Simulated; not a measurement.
# P8Cd4, a composed functional: a self-consistent calculation at fixed positions

Program: an electronic-structure code (development build), plane waves with its own PAW datasets. The cell is strained, with displaced atoms. It was generated, and needn't be a real material.

## Input

Lengths are in Å, energies in eV and positions fractional. Keys for the starting density, mixing and convergence are left out.

```yaml
crystal:
  lattice:
    - [9.995322, 0.18016, -0.1527]
    - [0.098415, 5.377099, -0.130827]
    - [-0.079759, -0.125094, 5.42486]
  atoms:
    - { symbol: P, position: [0.996147, 0.271869, 0.934198] }
    - { symbol: P, position: [0.020287, 0.735383, 0.44337] }
    - { symbol: P, position: [0.499387, 0.770807, 0.444798] }
    - { symbol: P, position: [0.484428, 0.235847, 0.930602] }
    - { symbol: P, position: [0.11143, 0.443705, 0.590019] }
    - { symbol: P, position: [0.88685, 0.556853, 0.087609] }
    - { symbol: P, position: [0.379788, 0.951979, 0.077422] }
    - { symbol: P, position: [0.609449, 0.055901, 0.596559] }
    - { symbol: Cd, position: [0.149918, 0.104889, 0.253642] }
    - { symbol: Cd, position: [0.849196, 0.891197, 0.75804] }
    - { symbol: Cd, position: [0.349566, 0.61268, 0.764418] }
    - { symbol: Cd, position: [0.653012, 0.400932, 0.268879] }
kpoints:
  mp_grid: { grid: [2, 4, 4], shift: [0.5, 0.5, 0.0] }
magnetization:
  spin_polarized: false
scf:
  occupations: { method: fermi_dirac }
  lower_state_search: "off"
hamiltonian:
  pseudopotentials: { kind: paw }
  xc:
    exchange: { pbe: { weight: 1.0, kappa: 1.036, mu: 0.1919 } }
    correlation: pbesol
basis:
  ecutwfc: 420
```

## Result

- Free energy: -39011.3886 eV per cell, -3250.9490 eV per atom (its zero depends on the PAW datasets)
- Energy extrapolated to zero smearing: -39011.3861 eV per cell
- Valence electrons: 120
- k-points at the start of the run: 16
- Spin: not polarised

Electrons near each atom are the smooth valence density's integral over a sphere (radii in Å: P 1.39, Cd 1.40). The spheres may overlap, only waves up to 11 Å⁻¹ are summed, and the values aren't ionic charges.

| Atom | Electrons |
|---|---|
| P 1 | 4.81 |
| P 2 | 4.82 |
| P 3 | 4.73 |
| P 4 | 4.73 |
| P 5 | 4.82 |
| P 6 | 4.73 |
| P 7 | 4.71 |
| P 8 | 4.72 |
| Cd 9 | 18.85 |
| Cd 10 | 18.78 |
| Cd 11 | 18.86 |
| Cd 12 | 18.73 |

Long-wave Fourier components of the smooth valence density, as its integral over the cell times exp(-iG·r), in electrons:

| h k l | d, Å | Re | Im |
|---|---|---|---|
| 1 0 0 | 9.987 | 0.36 | -0.89 |
| 0 0 1 | 5.418 | 0.05 | 0.96 |
| 0 1 0 | 5.370 | -0.09 | 1.35 |
| 2 0 0 | 4.994 | -6.23 | 0.19 |
| 1 0 -1 | 4.821 | 0.56 | -1.06 |
| 1 1 0 | 4.801 | 19.7 | -1.73 |
| 1 0 1 | 4.707 | 0.58 | -2.41 |
| 1 -1 0 | 4.662 | 19.6 | -0.71 |
| 0 1 -1 | 3.906 | 33.2 | -4.95 |
| 0 1 1 | 3.728 | -31.3 | -3.23 |
| 2 0 -1 | 3.726 | 52.4 | 13.0 |
| 2 1 0 | 3.723 | -37.6 | 0.14 |
| 1 1 -1 | 3.696 | 41.2 | -2.97 |
| 2 0 1 | 3.621 | -52.6 | 14.3 |

This state isn't known to be the ground state.
